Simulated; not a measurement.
# Li6Zn2B4, PBE: a self-consistent calculation at fixed positions

Program: an electronic-structure code (development build), plane waves with its own PAW datasets. The cell is a known structure type with other elements put in, then strained and with its atoms displaced. It was generated, and needn't be a real material.

## Input

Lengths are in Å, energies in eV and positions fractional. Keys for the starting density, mixing and convergence are left out.

```yaml
crystal:
  lattice:
    - [0.021929, 2.903503, 0.027059]
    - [4.814944, -1.415697, -0.046839]
    - [1.705839, -0.065147, -8.391801]
  atoms:
    - { symbol: Li, position: [0.210028, 0.448516, 0.720008] }
    - { symbol: Li, position: [0.777996, 0.546577, 0.230859] }
    - { symbol: Li, position: [0.488859, 0.970026, 0.744483] }
    - { symbol: Li, position: [0.455822, 0.007757, 0.294494] }
    - { symbol: Li, position: [0.603067, 0.218101, 0.994862] }
    - { symbol: Li, position: [0.351934, 0.738153, 0.999607] }
    - { symbol: Zn, position: [0.103429, 0.289045, 0.479136] }
    - { symbol: Zn, position: [0.891731, 0.708315, 0.538389] }
    - { symbol: B, position: [0.218189, 0.338935, 0.191142] }
    - { symbol: B, position: [0.79977, 0.634536, 0.816397] }
    - { symbol: B, position: [0.024926, 0.042895, 0.901885] }
    - { symbol: B, position: [0.996849, 0.938304, 0.115141] }
kpoints:
  mp_grid: { grid: [6, 4, 2], shift: [0.0, 0.0, 0.5] }
magnetization:
  spin_polarized: false
scf:
  occupations: { method: fermi_dirac }
  lower_state_search: "off"
hamiltonian:
  pseudopotentials: { kind: paw }
  xc: pbe
basis:
  ecutwfc: 420
```

## Result

- Free energy: -8482.3543 eV per cell, -706.8629 eV per atom (its zero depends on the PAW datasets)
- Energy extrapolated to zero smearing: -8482.3020 eV per cell
- Valence electrons: 54
- k-points at the start of the run: 24
- Spin: not polarised

Electrons near each atom are the smooth valence density's integral over a sphere (radii in Å: Li 1.40, Zn 1.40, B 1.15). The spheres may overlap, only waves up to 11 Å⁻¹ are summed, and the values aren't ionic charges.

| Atom | Electrons |
|---|---|
| Li 1 | 3.87 |
| Li 2 | 4.01 |
| Li 3 | 3.57 |
| Li 4 | 3.46 |
| Li 5 | 4.02 |
| Li 6 | 3.90 |
| Zn 7 | 11.28 |
| Zn 8 | 11.36 |
| B 9 | 2.59 |
| B 10 | 2.55 |
| B 11 | 2.83 |
| B 12 | 2.80 |

Long-wave Fourier components of the smooth valence density, as its integral over the cell times exp(-iG·r), in electrons:

| h k l | d, Å | Re | Im |
|---|---|---|---|
| 0 0 1 | 8.379 | -11.3 | 1.12 |
| 0 1 0 | 4.722 | -3.09 | 0.30 |
| 0 1 1 | 4.533 | 1.96 | 0.11 |
| 0 0 2 | 4.189 | 12.2 | -2.16 |
| 0 1 -1 | 3.793 | 10.9 | 1.09 |
| 0 1 2 | 3.514 | 3.98 | 1.70 |
| 0 1 -2 | 2.855 | -7.22 | -3.10 |
| 0 0 3 | 2.793 | -11.2 | 2.39 |
| 1 0 0 | 2.789 | 10.3 | -1.06 |
| 1 -1 0 | 2.760 | 4.18 | -0.85 |
| 1 -1 -1 | 2.685 | -5.75 | -0.70 |
| 1 0 1 | 2.681 | -12.9 | 0.71 |
| 0 1 3 | 2.656 | -1.95 | -0.34 |
| 1 0 -1 | 2.613 | -11.6 | -0.49 |

This state isn't known to be the ground state.
